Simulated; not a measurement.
# V2O8Mo, PBE: a self-consistent calculation at fixed positions

Program: an electronic-structure code (development build), plane waves with its own PAW datasets. The cell matches entry 1538319 of the Crystallography Open Database, at 0.999 times its volume per atom.

## Input

Lengths are in Å, energies in eV and positions fractional. Keys for the starting density, mixing and convergence are left out.

```yaml
crystal:
  lattice:
    - [0.0, 3.619213, 0.0]
    - [9.697891, -1.809606, 0.0]
    - [0.0, 0.0, -4.129102]
  atoms:
    - { symbol: V, position: [0.1866, 0.3732, 0.0246] }
    - { symbol: V, position: [0.8134, 0.6268, 0.0246] }
    - { symbol: O, position: [0.189, 0.378, 0.4823] }
    - { symbol: O, position: [0.811, 0.622, 0.4823] }
    - { symbol: O, position: [0.0961, 0.1922, 0.9064] }
    - { symbol: O, position: [0.9039, 0.8078, 0.9064] }
    - { symbol: Mo, position: [0.0, 0.0, 0.0284] }
    - { symbol: O, position: [0.7018, 0.4036, 0.8885] }
    - { symbol: O, position: [0.2982, 0.5964, 0.8885] }
    - { symbol: O, position: [0.0, 0.0, 0.4446] }
    - { symbol: O, position: [0.5, 0.0, 0.0704] }
kpoints:
  mp_grid: { grid: [5, 2, 4], shift: [0.0, 0.0, 0.0] }
magnetization:
  spin_polarized: false
scf:
  occupations: { method: fermi_dirac }
  lower_state_search: "off"
hamiltonian:
  pseudopotentials: { kind: paw }
  xc: pbe
basis:
  ecutwfc: 420
```

## Result

- Free energy: -15320.0028 eV per cell, -1392.7275 eV per atom (its zero depends on the PAW datasets)
- Energy extrapolated to zero smearing: -15319.9817 eV per cell
- Valence electrons: 88
- k-points at the start of the run: 18
- Spin: not polarised

Electrons near each atom are the smooth valence density's integral over a sphere (radii in Å: V 1.40, O 0.95, Mo 1.40). The spheres may overlap, only waves up to 11 Å⁻¹ are summed, and the values aren't ionic charges.

| Atom | Electrons |
|---|---|
| V 1 | 13.02 |
| V 2 | 13.02 |
| O 3 | 5.46 |
| O 4 | 5.46 |
| O 5 | 5.68 |
| O 6 | 5.68 |
| Mo 7 | 14.18 |
| O 8 | 5.63 |
| O 9 | 5.63 |
| O 10 | 5.73 |
| O 11 | 5.88 |

Long-wave Fourier components of the smooth valence density, as the integral over the cell of the density times exp(-iG·r), in electrons:

| h k l | d, Å | Re | Im |
|---|---|---|---|
| 0 1 0 | 9.698 | -6.37 | 0.00 |
| 0 2 0 | 4.849 | 16.9 | 0.00 |
| 0 0 1 | 4.129 | 34.6 | 2.41 |
| 0 1 1 | 3.799 | -0.25 | -5.98 |
| 0 1 -1 | 3.799 | -0.25 | 5.98 |
| 1 0 0 | 3.558 | 24.3 | 0.00 |
| 1 -1 0 | 3.558 | 24.3 | 0.00 |
| 0 3 0 | 3.233 | 29.9 | 0.00 |
| 1 -2 0 | 3.158 | -11.1 | 0.00 |
| 1 1 0 | 3.158 | -11.1 | 0.00 |
| 0 2 1 | 3.144 | 3.59 | -6.72 |
| 0 2 -1 | 3.144 | 3.59 | 6.72 |
| 1 0 1 | 2.695 | 5.44 | -0.02 |
| 1 0 -1 | 2.695 | 5.44 | 0.02 |

This state isn't known to be the ground state.
